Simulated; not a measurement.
# Ti, PBE: a self-consistent calculation at fixed positions

Program: an electronic-structure code (development build), plane waves with its own PAW datasets. The system is an isolated atom, molecule or cluster in a periodic box.

## Input

Lengths are in Å, energies in eV and positions fractional. Keys for the starting density, mixing and convergence are left out.

```yaml
crystal:
  lattice:
    - [10.161918, 0.0, 0.0]
    - [0.0, 9.724974, 0.0]
    - [0.0, 0.0, 10.032461]
  atoms:
    - { symbol: Ti, position: [0.5, 0.5, 0.5], spin: 2.0 }
kpoints:
  mp_grid: { grid: [1, 1, 1], shift: [0.0, 0.0, 0.0] }
magnetization:
  spin_polarized: true
scf:
  occupations: { method: fermi_dirac, width: 0.0929 }
hamiltonian:
  pseudopotentials: { kind: paw }
  xc: pbe
basis:
  ecutwfc: 420
```

## Result

- Free energy: -2494.4726 eV per cell, -2494.4726 eV per atom (its zero depends on the PAW datasets)
- Energy extrapolated to zero smearing: -2494.3920 eV per cell
- Valence electrons: 12
- k-points at the start of the run: 1 (the crystal's symmetry wasn't imposed)
- Spin: collinear
- Total spin moment of the cell: about 3.3 μB

Electrons near each atom are the smooth valence density's integral over a sphere (radii in Å: Ti 1.40). The spheres may overlap, only waves up to 11 Å⁻¹ are summed, and the values aren't ionic charges. The spin moments are the program's own, from other spheres that don't overlap.

| Atom | Electrons | Spin moment, μB |
|---|---|---|
| Ti 1 | 10.50 | 3.32 |

Long-wave Fourier components of the smooth valence density, as its integral over the cell times exp(-iG·r), in electrons:

| h k l | d, Å | Re | Im |
|---|---|---|---|
| 1 0 0 | 10.162 | -11.3 | 0.00 |
| 0 0 1 | 10.033 | -11.3 | 0.00 |
| 0 1 0 | 9.725 | -11.2 | 0.00 |
| 1 0 1 | 7.139 | 10.7 | 0.00 |
| 1 0 -1 | 7.139 | 10.7 | 0.00 |
| 1 1 0 | 7.026 | 10.6 | 0.00 |
| 1 -1 0 | 7.026 | 10.6 | 0.00 |
| 0 1 1 | 6.983 | 10.6 | 0.00 |
| 0 1 -1 | 6.983 | 10.6 | 0.00 |
| 1 1 1 | 5.755 | -10.1 | 0.00 |
| 1 1 -1 | 5.755 | -10.1 | 0.00 |
| 1 -1 1 | 5.755 | -10.1 | 0.00 |
| 1 -1 -1 | 5.755 | -10.1 | 0.00 |
| 2 0 0 | 5.081 | 9.72 | 0.00 |

This state isn't known to be the ground state.
